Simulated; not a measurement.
# Co2B2Ho, r2SCAN: a self-consistent calculation at fixed positions

Program: an electronic-structure code (development build), plane waves with its own PAW datasets. The cell is a slab in vacuum. It was generated, and needn't be a real material.

## Input

Lengths are in Å, energies in eV and positions fractional. Keys for the starting density, mixing and convergence are left out.

```yaml
crystal:
  lattice:
    - [5.141703, 0.0, 0.0]
    - [1.090491, 3.305554, 0.0]
    - [0.0, 0.0, 13.603468]
  atoms:
    - { symbol: Co, position: [0.243114, 0.936808, 0.220799] }
    - { symbol: Co, position: [0.348708, 0.380447, 0.09325] }
    - { symbol: B, position: [0.04116, 0.493737, 0.190345] }
    - { symbol: B, position: [0.613647, 0.727526, 0.107403] }
    - { symbol: Ho, position: [0.977697, 0.966815, 0.043056] }
kpoints:
  mp_grid: { grid: [4, 5, 1], shift: [0.0, 0.5, 0.0] }
magnetization:
  spin_polarized: false
scf:
  occupations: { method: fermi_dirac }
  lower_state_search: "off"
hamiltonian:
  pseudopotentials: { kind: paw }
  xc: r2scan
basis:
  ecutwfc: 500
```

## Result

- Free energy: -21899.2218 eV per cell, -4379.8444 eV per atom (its zero depends on the PAW datasets)
- Energy extrapolated to zero smearing: -21898.9990 eV per cell
- Valence electrons: 61
- k-points at the start of the run: 11
- Spin: not polarised

Electrons near each atom are the smooth valence density's integral over a sphere (radii in Å: Co 1.39, B 1.15, Ho 1.40). The spheres may overlap, only waves up to 11 Å⁻¹ are summed, and the values aren't ionic charges.

| Atom | Electrons |
|---|---|
| Co 1 | 16.68 |
| Co 2 | 17.05 |
| B 3 | 2.77 |
| B 4 | 2.53 |
| Ho 5 | 19.12 |

Long-wave Fourier components of the smooth valence density, as its integral over the cell times exp(-iG·r), in electrons:

| h k l | d, Å | Re | Im |
|---|---|---|---|
| 0 0 1 | 13.604 | 40.0 | -35.7 |
| 0 0 2 | 6.802 | 6.20 | -34.6 |
| 1 0 0 | 4.883 | 9.40 | -23.9 |
| 1 0 1 | 4.596 | -11.7 | -11.1 |
| 1 0 -1 | 4.596 | 28.5 | -8.23 |
| 0 0 3 | 4.535 | -1.79 | -15.4 |
| 1 0 2 | 3.967 | -5.88 | 10.4 |
| 1 0 -2 | 3.967 | 21.6 | 11.9 |
| 0 0 4 | 3.401 | 6.09 | -12.7 |
| 1 0 3 | 3.323 | 13.3 | 9.62 |
| 1 0 -3 | 3.323 | 6.89 | 11.2 |
| 0 1 0 | 3.306 | 14.7 | 0.43 |
| 1 1 0 | 3.251 | 14.9 | 5.22 |
| 0 1 1 | 3.212 | 8.44 | -11.2 |

This state isn't known to be the ground state.
